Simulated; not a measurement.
# BaTi6S8, r2SCAN: a self-consistent calculation at fixed positions

Program: an electronic-structure code (development build), plane waves with its own PAW datasets. The cell is a known structure type with other elements put in, at an estimated volume. It was generated, and needn't be a real material.

## Input

Lengths are in Å, energies in eV and positions fractional. Keys for the starting density, mixing and convergence are left out.

```yaml
crystal:
  lattice:
    - [6.536228, 0.0, 0.0]
    - [0.164033, 6.534172, 0.0]
    - [0.164033, 0.15996, 6.532214]
  atoms:
    - { symbol: Ba, position: [0.0, 0.0, 0.0] }
    - { symbol: Ti, position: [0.23479, 0.56589, 0.41741] }
    - { symbol: Ti, position: [0.41741, 0.23479, 0.56589] }
    - { symbol: Ti, position: [0.56589, 0.41741, 0.23479] }
    - { symbol: Ti, position: [0.76521, 0.43411, 0.58259] }
    - { symbol: Ti, position: [0.58259, 0.76521, 0.43411] }
    - { symbol: Ti, position: [0.43411, 0.58259, 0.76521] }
    - { symbol: S, position: [0.1233, 0.3907, 0.7365] }
    - { symbol: S, position: [0.7365, 0.1233, 0.3907] }
    - { symbol: S, position: [0.3907, 0.7365, 0.1233] }
    - { symbol: S, position: [0.8767, 0.6093, 0.2635] }
    - { symbol: S, position: [0.2635, 0.8767, 0.6093] }
    - { symbol: S, position: [0.6093, 0.2635, 0.8767] }
    - { symbol: S, position: [0.2512, 0.2512, 0.2512] }
    - { symbol: S, position: [0.7488, 0.7488, 0.7488] }
kpoints:
  mp_grid: { grid: [3, 3, 3], shift: [0.5, 0.5, 0.5] }
magnetization:
  spin_polarized: false
scf:
  occupations: { method: methfessel_paxton, width: 0.0563 }
  lower_state_search: "off"
hamiltonian:
  pseudopotentials: { kind: paw }
  xc: r2scan
basis:
  ecutwfc: 500
```

## Result

- Free energy: -28258.3162 eV per cell, -1883.8877 eV per atom (its zero depends on the PAW datasets)
- Energy extrapolated to zero smearing: -28258.3163 eV per cell
- Valence electrons: 130
- k-points at the start of the run: 6
- Spin: not polarised

Electrons near each atom are the smooth valence density's integral over a sphere (radii in Å: Ba 1.40, Ti 1.40, S 1.32). The spheres may overlap, only waves up to 11 Å⁻¹ are summed, and the values aren't ionic charges.

| Atom | Electrons |
|---|---|
| Ba 1 | 7.40 |
| Ti 2 | 11.35 |
| Ti 3 | 11.35 |
| Ti 4 | 11.35 |
| Ti 5 | 11.35 |
| Ti 6 | 11.35 |
| Ti 7 | 11.35 |
| S 8 | 5.53 |
| S 9 | 5.53 |
| S 10 | 5.53 |
| S 11 | 5.53 |
| S 12 | 5.53 |
| S 13 | 5.53 |
| S 14 | 5.60 |
| S 15 | 5.60 |

Long-wave Fourier components of the smooth valence density, as its integral over the cell times exp(-iG·r), in electrons:

| h k l | d, Å | Re | Im |
|---|---|---|---|
| 0 0 1 | 6.532 | -29.7 | 0.00 |
| 1 0 0 | 6.532 | -29.7 | 0.00 |
| 0 1 0 | 6.532 | -29.7 | 0.00 |
| 0 1 1 | 4.677 | 14.3 | 0.00 |
| 1 0 1 | 4.677 | 14.3 | 0.00 |
| 1 1 0 | 4.677 | 14.3 | 0.00 |
| 0 1 -1 | 4.564 | 12.3 | 0.00 |
| 1 0 -1 | 4.564 | 12.3 | 0.00 |
| 1 -1 0 | 4.564 | 12.3 | 0.00 |
| 1 1 1 | 3.867 | 15.1 | 0.00 |
| 1 1 -1 | 3.741 | 7.49 | 0.00 |
| 1 -1 -1 | 3.741 | 7.49 | 0.00 |
| 1 -1 1 | 3.741 | 7.49 | 0.00 |
| 0 0 2 | 3.266 | -3.45 | 0.00 |

This state isn't known to be the ground state.
